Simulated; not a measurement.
# Sb4Y2, r2SCAN: a self-consistent calculation at fixed positions

Program: an electronic-structure code (development build), plane waves with its own PAW datasets. The cell is a known structure type with other elements put in, at an estimated volume. It was generated, and needn't be a real material.

## Input

Lengths are in Å, energies in eV and positions fractional. Keys for the starting density, mixing and convergence are left out.

```yaml
crystal:
  lattice:
    - [-3.546201, 3.546201, 3.097868]
    - [3.546201, -3.546201, 3.097868]
    - [3.546201, 3.546201, -3.097868]
  atoms:
    - { symbol: Sb, position: [0.65156, 0.15156, 0.80312] }
    - { symbol: Sb, position: [0.15156, 0.34844, 0.5] }
    - { symbol: Sb, position: [0.34844, 0.84844, 0.19688] }
    - { symbol: Sb, position: [0.84844, 0.65156, 0.5] }
    - { symbol: "Y", position: [0.25, 0.25, 0.0] }
    - { symbol: "Y", position: [0.75, 0.75, 0.0] }
kpoints:
  mp_grid: { grid: [4, 4, 4], shift: [0.5, 0.5, 0.5] }
magnetization:
  spin_polarized: false
scf:
  occupations: { method: fermi_dirac }
  lower_state_search: "off"
hamiltonian:
  pseudopotentials: { kind: paw }
  xc: r2scan
basis:
  ecutwfc: 500
```

## Result

- Free energy: -33719.4086 eV per cell, -5619.9014 eV per atom (its zero depends on the PAW datasets)
- Energy extrapolated to zero smearing: -33719.3520 eV per cell
- Valence electrons: 82
- k-points at the start of the run: 11
- Spin: not polarised

Electrons near each atom are the smooth valence density's integral over a sphere (radii in Å: Sb 1.40, Y 1.40). The spheres may overlap, only waves up to 11 Å⁻¹ are summed, and the values aren't ionic charges.

| Atom | Electrons |
|---|---|
| Sb 1 | 13.14 |
| Sb 2 | 13.14 |
| Sb 3 | 13.14 |
| Sb 4 | 13.14 |
| Y 5 | 9.02 |
| Y 6 | 9.02 |

Long-wave Fourier components of the smooth valence density, as its integral over the cell times exp(-iG·r), in electrons:

| h k l | d, Å | Re | Im |
|---|---|---|---|
| 0 0 1 | 5.015 | -0.14 | 0.00 |
| 1 -1 0 | 5.015 | -0.14 | 0.00 |
| 1 -1 1 | 3.546 | -0.81 | 0.00 |
| 1 -1 -1 | 3.546 | -0.81 | 0.00 |
| 1 1 -1 | 3.098 | 25.7 | 0.00 |
| 0 1 1 | 2.823 | 25.9 | 0.00 |
| 0 1 -2 | 2.823 | -25.9 | 0.00 |
| 1 0 1 | 2.823 | -25.9 | 0.00 |
| 1 0 -2 | 2.823 | 25.9 | 0.00 |
| 1 -2 0 | 2.823 | -25.9 | 0.00 |
| 1 -2 1 | 2.823 | 25.9 | 0.00 |
| 2 -1 0 | 2.823 | 25.9 | 0.00 |
| 2 -1 -1 | 2.823 | -25.9 | 0.00 |
| 0 2 -1 | 2.636 | -19.5 | 0.00 |

This state isn't known to be the ground state.
